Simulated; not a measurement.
# DyAs, PBE: a self-consistent calculation at fixed positions

Program: an electronic-structure code (development build), plane waves with its own PAW datasets. The cell is a known structure type with other elements put in, then strained and with its atoms displaced. It was generated, and needn't be a real material.

## Input

Lengths are in Å, energies in eV and positions fractional. Keys for the starting density, mixing and convergence are left out.

```yaml
crystal:
  lattice:
    - [0.021994, 2.965774, 2.854616]
    - [2.953726, 0.054431, 2.822179]
    - [2.979052, 2.958663, 0.029105]
  atoms:
    - { symbol: Dy, position: [0.011168, 0.982414, 0.961757] }
    - { symbol: As, position: [0.529963, 0.542509, 0.461447] }
kpoints:
  mp_grid: { grid: [5, 5, 5], shift: [0.5, 0.0, 0.5] }
magnetization:
  spin_polarized: false
scf:
  occupations: { method: fermi_dirac }
  lower_state_search: "off"
hamiltonian:
  pseudopotentials: { kind: paw }
  xc: pbe
basis:
  ecutwfc: 420
```

## Result

- Free energy: -15460.3406 eV per cell, -7730.1703 eV per atom (its zero depends on the PAW datasets)
- Energy extrapolated to zero smearing: -15459.9669 eV per cell
- Valence electrons: 35
- k-points at the start of the run: 63
- Spin: not polarised

Electrons near each atom are the smooth valence density's integral over a sphere (radii in Å: Dy 1.40, As 1.40). The spheres may overlap, only waves up to 11 Å⁻¹ are summed, and the values aren't ionic charges.

| Atom | Electrons |
|---|---|
| Dy 1 | 17.93 |
| As 2 | 14.24 |

Long-wave Fourier components of the smooth valence density, as its integral over the cell times exp(-iG·r), in electrons:

| h k l | d, Å | Re | Im |
|---|---|---|---|
| 1 1 1 | 3.392 | 2.48 | 6.14 |
| 1 0 0 | 3.360 | 2.92 | 1.09 |
| 0 0 1 | 3.346 | 2.68 | 0.63 |
| 0 1 0 | 3.309 | 3.03 | 4.36 |
| 0 1 1 | 2.955 | 21.8 | 4.03 |
| 1 0 1 | 2.934 | 22.2 | 2.64 |
| 1 1 0 | 2.823 | 20.7 | -3.79 |
| 1 1 2 | 2.099 | 15.4 | 4.79 |
| 1 -1 0 | 2.066 | 16.2 | -1.04 |
| 2 1 1 | 2.057 | 15.5 | -0.99 |
| 1 0 -1 | 2.043 | 15.0 | -5.74 |
| 1 2 1 | 2.040 | 14.6 | 0.02 |
| 0 1 -1 | 2.013 | 14.9 | -4.62 |
| 1 2 2 | 1.784 | -0.09 | 5.89 |

This state isn't known to be the ground state.
